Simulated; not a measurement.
# CaSb2I6, PBEsol: a self-consistent calculation at fixed positions

Program: an electronic-structure code (development build), plane waves with its own PAW datasets. The cell is a known structure type with other elements put in, at an estimated volume. It was generated, and needn't be a real material.

## Input

Lengths are in Å, energies in eV and positions fractional. Keys for the starting density, mixing and convergence are left out.

```yaml
crystal:
  lattice:
    - [7.349031, 0.0, 0.0]
    - [-3.674516, 6.364453, 0.0]
    - [0.0, 0.0, 7.042757]
  atoms:
    - { symbol: Ca, position: [0.0, 0.0, 0.0] }
    - { symbol: Sb, position: [0.33333, 0.66667, 0.5] }
    - { symbol: Sb, position: [0.66667, 0.33333, 0.5] }
    - { symbol: I, position: [0.373, 0.0, 0.2899] }
    - { symbol: I, position: [0.0, 0.373, 0.2899] }
    - { symbol: I, position: [0.627, 0.627, 0.2899] }
    - { symbol: I, position: [0.0, 0.627, 0.7101] }
    - { symbol: I, position: [0.627, 0.0, 0.7101] }
    - { symbol: I, position: [0.373, 0.373, 0.7101] }
kpoints:
  mp_grid: { grid: [3, 3, 3], shift: [0.0, 0.0, 0.0] }
magnetization:
  spin_polarized: false
scf:
  occupations: { method: fermi_dirac }
  lower_state_search: "off"
hamiltonian:
  pseudopotentials: { kind: paw }
  xc: pbesol
basis:
  ecutwfc: 420
```

## Result

- Free energy: -59202.7536 eV per cell, -6578.0837 eV per atom (its zero depends on the PAW datasets)
- Energy extrapolated to zero smearing: -59202.6422 eV per cell
- Valence electrons: 142
- k-points at the start of the run: 7
- Spin: not polarised

Electrons near each atom are the smooth valence density's integral over a sphere (radii in Å: Ca 1.40, Sb 1.40, I 1.40). The spheres may overlap, only waves up to 11 Å⁻¹ are summed, and the values aren't ionic charges.

| Atom | Electrons |
|---|---|
| Ca 1 | 8.28 |
| Sb 2 | 13.34 |
| Sb 3 | 13.34 |
| I 4 | 15.21 |
| I 5 | 15.21 |
| I 6 | 15.21 |
| I 7 | 15.21 |
| I 8 | 15.21 |
| I 9 | 15.21 |

Long-wave Fourier components of the smooth valence density, as its integral over the cell times exp(-iG·r), in electrons:

| h k l | d, Å | Re | Im |
|---|---|---|---|
| 0 0 1 | 7.043 | -40.7 | 0.00 |
| 0 1 0 | 6.364 | -16.5 | 0.00 |
| 1 0 0 | 6.364 | -16.5 | 0.00 |
| 1 -1 0 | 6.364 | -16.5 | 0.00 |
| 0 1 1 | 4.722 | 21.6 | 0.00 |
| 0 1 -1 | 4.722 | 21.6 | 0.00 |
| 1 0 1 | 4.722 | 21.6 | 0.00 |
| 1 0 -1 | 4.722 | 21.6 | 0.00 |
| 1 -1 1 | 4.722 | 21.6 | 0.00 |
| 1 -1 -1 | 4.722 | 21.6 | 0.00 |
| 1 1 0 | 3.675 | -6.62 | 0.00 |
| 1 -2 0 | 3.675 | -6.62 | 0.00 |
| 2 -1 0 | 3.675 | -6.62 | 0.00 |
| 0 0 2 | 3.521 | -34.1 | 0.00 |

This state isn't known to be the ground state.
